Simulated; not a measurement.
# Ir6As4Mg, r2SCAN: a self-consistent calculation at fixed positions

Program: an electronic-structure code (development build), plane waves with its own PAW datasets. The cell is a known structure type with other elements put in, then strained and with its atoms displaced. It was generated, and needn't be a real material.

## Input

Lengths are in Å, energies in eV and positions fractional. Keys for the starting density, mixing and convergence are left out.

```yaml
crystal:
  lattice:
    - [3.596266, 6.544803, -0.085116]
    - [-3.52074, 6.501198, -0.036538]
    - [-0.02432, -0.035164, 3.6181]
  atoms:
    - { symbol: Ir, position: [0.217859, 0.585363, 0.503511] }
    - { symbol: Ir, position: [0.690341, 0.149594, 0.508126] }
    - { symbol: Ir, position: [0.247523, 0.191011, 0.52671] }
    - { symbol: Ir, position: [0.501612, 0.955088, 0.974902] }
    - { symbol: Ir, position: [0.933702, 0.544064, 0.039655] }
    - { symbol: Ir, position: [0.516133, 0.545318, 0.014189] }
    - { symbol: As, position: [0.361181, 0.321055, 0.93203] }
    - { symbol: Mg, position: [0.991561, 0.004861, 0.969294] }
    - { symbol: As, position: [0.799552, 0.374176, 0.493551] }
    - { symbol: As, position: [0.380918, 0.805149, 0.443231] }
    - { symbol: As, position: [0.83483, 0.816886, 0.440401] }
kpoints:
  mp_grid: { grid: [3, 3, 5], shift: [0.0, 0.0, 0.0] }
magnetization:
  spin_polarized: false
scf:
  occupations: { method: fermi_dirac }
  lower_state_search: "off"
hamiltonian:
  pseudopotentials: { kind: paw }
  xc: r2scan
basis:
  ecutwfc: 500
```

## Result

- Free energy: -93073.7397 eV per cell, -8461.2491 eV per atom (its zero depends on the PAW datasets)
- Energy extrapolated to zero smearing: -93073.6834 eV per cell
- Valence electrons: 172
- k-points at the start of the run: 23
- Spin: not polarised

Electrons near each atom are the smooth valence density's integral over a sphere (radii in Å: Ir 1.40, As 1.40, Mg 1.40). The spheres may overlap, only waves up to 11 Å⁻¹ are summed, and the values aren't ionic charges.

| Atom | Electrons |
|---|---|
| Ir 1 | 16.39 |
| Ir 2 | 16.67 |
| Ir 3 | 16.55 |
| Ir 4 | 16.43 |
| Ir 5 | 16.11 |
| Ir 6 | 16.40 |
| As 7 | 15.41 |
| Mg 8 | 9.01 |
| As 9 | 14.65 |
| As 10 | 14.83 |
| As 11 | 15.15 |

Long-wave Fourier components of the smooth valence density, as its integral over the cell times exp(-iG·r), in electrons:

| h k l | d, Å | Re | Im |
|---|---|---|---|
| 1 1 0 | 6.522 | -9.28 | 8.56 |
| 1 0 0 | 6.278 | -16.9 | -2.48 |
| 0 1 0 | 6.216 | -9.14 | -2.92 |
| 2 1 0 | 3.730 | -5.63 | 17.4 |
| 1 2 0 | 3.691 | -4.53 | 2.79 |
| 0 0 1 | 3.617 | -14.8 | -1.58 |
| 1 -1 0 | 3.558 | -7.24 | 2.34 |
| 2 2 0 | 3.261 | 5.51 | -8.61 |
| 1 1 -1 | 3.189 | -4.90 | -3.08 |
| 1 0 -1 | 3.163 | -17.1 | 1.74 |
| 2 0 0 | 3.139 | -7.50 | 30.4 |
| 1 1 1 | 3.138 | -14.5 | -4.84 |
| 0 1 1 | 3.130 | 5.20 | 4.82 |
| 0 1 -1 | 3.123 | -20.5 | -0.89 |

This state isn't known to be the ground state.
